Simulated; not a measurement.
# PtCdC6N6, r2SCAN: a self-consistent calculation at fixed positions

Program: an electronic-structure code (development build), plane waves with its own PAW datasets. The cell matches entry 4100924 of the Crystallography Open Database, at 1.000 times its volume per atom.

## Input

Lengths are in Å, energies in eV and positions fractional. Keys for the starting density, mixing and convergence are left out.

```yaml
crystal:
  lattice:
    - [0.0, 5.47105, 5.47105]
    - [5.47105, 0.0, 5.47105]
    - [5.47105, 5.47105, 0.0]
  atoms:
    - { symbol: Pt, position: [0.0, 0.0, 0.0] }
    - { symbol: Cd, position: [0.5, 0.5, 0.5] }
    - { symbol: C, position: [0.8144, 0.1856, 0.1856] }
    - { symbol: C, position: [0.1856, 0.8144, 0.1856] }
    - { symbol: C, position: [0.1856, 0.8144, 0.8144] }
    - { symbol: C, position: [0.8144, 0.1856, 0.8144] }
    - { symbol: C, position: [0.1856, 0.1856, 0.8144] }
    - { symbol: C, position: [0.8144, 0.8144, 0.1856] }
    - { symbol: "N", position: [0.7143, 0.2857, 0.2857] }
    - { symbol: "N", position: [0.2857, 0.7143, 0.2857] }
    - { symbol: "N", position: [0.2857, 0.7143, 0.7143] }
    - { symbol: "N", position: [0.7143, 0.2857, 0.7143] }
    - { symbol: "N", position: [0.2857, 0.2857, 0.7143] }
    - { symbol: "N", position: [0.7143, 0.7143, 0.2857] }
kpoints:
  mp_grid: { grid: [3, 3, 3], shift: [0.0, 0.0, 0.0] }
magnetization:
  spin_polarized: false
scf:
  occupations: { method: fermi_dirac, width: 0.01 }
  lower_state_search: "off"
hamiltonian:
  pseudopotentials: { kind: paw }
  xc: r2scan
basis:
  ecutwfc: 500
```

## Result

- Free energy: -24618.0738 eV per cell, -1758.4338 eV per atom (its zero depends on the PAW datasets)
- Energy extrapolated to zero smearing: -24618.0738 eV per cell
- Valence electrons: 92
- k-points at the start of the run: 4
- Spin: not polarised

Electrons near each atom are the smooth valence density's integral over a sphere (radii in Å: Pt 1.40, Cd 1.40, C 1.06, N 1.02). The spheres may overlap, only waves up to 11 Å⁻¹ are summed, and the values aren't ionic charges.

| Atom | Electrons |
|---|---|
| Pt 1 | 17.72 |
| Cd 2 | 18.58 |
| C 3 | 4.93 |
| C 4 | 4.93 |
| C 5 | 4.93 |
| C 6 | 4.93 |
| C 7 | 4.93 |
| C 8 | 4.93 |
| N 9 | 5.49 |
| N 10 | 5.49 |
| N 11 | 5.49 |
| N 12 | 5.49 |
| N 13 | 5.49 |
| N 14 | 5.49 |

Long-wave Fourier components of the smooth valence density, as its integral over the cell times exp(-iG·r), in electrons:

| h k l | d, Å | Re | Im |
|---|---|---|---|
| 0 0 1 | 6.317 | -0.20 | 0.00 |
| 0 1 0 | 6.317 | -0.20 | 0.00 |
| 1 0 0 | 6.317 | -0.20 | 0.00 |
| 1 1 1 | 6.317 | -0.20 | 0.00 |
| 0 1 1 | 5.471 | 50.9 | 0.00 |
| 1 0 1 | 5.471 | 50.9 | 0.00 |
| 1 1 0 | 5.471 | 50.9 | 0.00 |
| 0 1 -1 | 3.869 | 19.8 | 0.00 |
| 1 0 -1 | 3.869 | 19.8 | 0.00 |
| 1 1 2 | 3.869 | 19.8 | 0.00 |
| 1 2 1 | 3.869 | 19.8 | 0.00 |
| 1 -1 0 | 3.869 | 19.8 | 0.00 |
| 2 1 1 | 3.869 | 19.8 | 0.00 |
| 0 1 2 | 3.299 | -2.02 | 0.00 |

This state isn't known to be the ground state.
